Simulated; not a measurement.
# CuC2N2S2, r2SCAN +U: a self-consistent calculation at fixed positions

Program: an electronic-structure code (development build), plane waves with its own PAW datasets. The cell is strained, with displaced atoms. It was generated, and needn't be a real material.

## Input

Lengths are in Å, energies in eV and positions fractional. Keys for the starting density, mixing and convergence are left out.

```yaml
crystal:
  lattice:
    - [3.976252, -0.014244, -0.011862]
    - [1.667218, 5.29953, 0.015932]
    - [0.507252, 1.15242, 6.049475]
  atoms:
    - { symbol: Cu, position: [0.019821, 0.008785, 0.010582] }
    - { symbol: C, position: [0.224058, 0.502704, 0.803899] }
    - { symbol: C, position: [0.747993, 0.483998, 0.225497] }
    - { symbol: "N", position: [0.836798, 0.276963, 0.170406] }
    - { symbol: "N", position: [0.151069, 0.700047, 0.855328] }
    - { symbol: S, position: [0.339383, 0.221253, 0.723856] }
    - { symbol: S, position: [0.686271, 0.77121, 0.273316] }
kpoints:
  mp_grid: { grid: [5, 4, 3], shift: [0.0, 0.5, 0.5] }
magnetization:
  spin_polarized: true
scf:
  occupations: { method: fermi_dirac }
hamiltonian:
  pseudopotentials: { kind: paw }
  xc: r2scan
  hubbard:
    projectors: all-electron-ortho-atomic
    sites: [{ species: Cu, l: d, u_eff: 5.42 }]
basis:
  ecutwfc: 500
```

## Result

- Free energy: -9712.9197 eV per cell, -1387.5600 eV per atom (its zero depends on the PAW datasets)
- Energy extrapolated to zero smearing: -9712.9171 eV per cell
- Valence electrons: 49
- k-points at the start of the run: 30
- Spin: collinear
- Total spin moment of the cell: about 1.0 μB

Electrons near each atom are the smooth valence density's integral over a sphere (radii in Å: Cu 1.40, C 1.06, N 1.02, S 1.32). The spheres may overlap, only waves up to 11 Å⁻¹ are summed, and the values aren't ionic charges. The spin moments are the program's own, from other spheres that don't overlap.

| Atom | Electrons | Spin moment, μB |
|---|---|---|
| Cu 1 | 18.60 | 0.55 |
| C 2 | 4.88 | -0.01 |
| C 3 | 4.70 | -0.01 |
| N 4 | 5.29 | 0.06 |
| N 5 | 5.38 | 0.04 |
| S 6 | 5.60 | 0.05 |
| S 7 | 5.67 | 0.04 |

Eigenvalues of the Hubbard occupation matrices (spin up; spin down):

- Cu 1 3d: 0.98 0.99 0.99 0.99 1.00; 0.49 0.99 0.99 0.99 1.00

Long-wave Fourier components of the smooth valence density, as the integral over the cell of the density times exp(-iG·r), in electrons:

| h k l | d, Å | Re | Im |
|---|---|---|---|
| 0 0 1 | 6.046 | 22.6 | -1.71 |
| 0 1 0 | 5.208 | 9.94 | -1.33 |
| 0 1 1 | 4.382 | 14.4 | -1.59 |
| 1 0 0 | 3.797 | 17.2 | -1.52 |
| 0 1 -1 | 3.619 | 13.0 | 0.74 |
| 1 1 0 | 3.600 | 14.0 | -1.86 |
| 1 1 1 | 3.320 | 7.09 | -3.80 |
| 1 0 1 | 3.243 | 31.7 | -3.53 |
| 1 0 -1 | 3.188 | 3.12 | -1.59 |
| 0 0 2 | 3.023 | 3.02 | -0.83 |
| 1 1 -1 | 2.907 | 26.8 | 0.35 |
| 0 1 2 | 2.863 | 10.2 | -2.76 |
| 1 -1 0 | 2.718 | 10.9 | -1.12 |
| 0 2 0 | 2.604 | 7.92 | -2.18 |

This state isn't known to be the ground state.
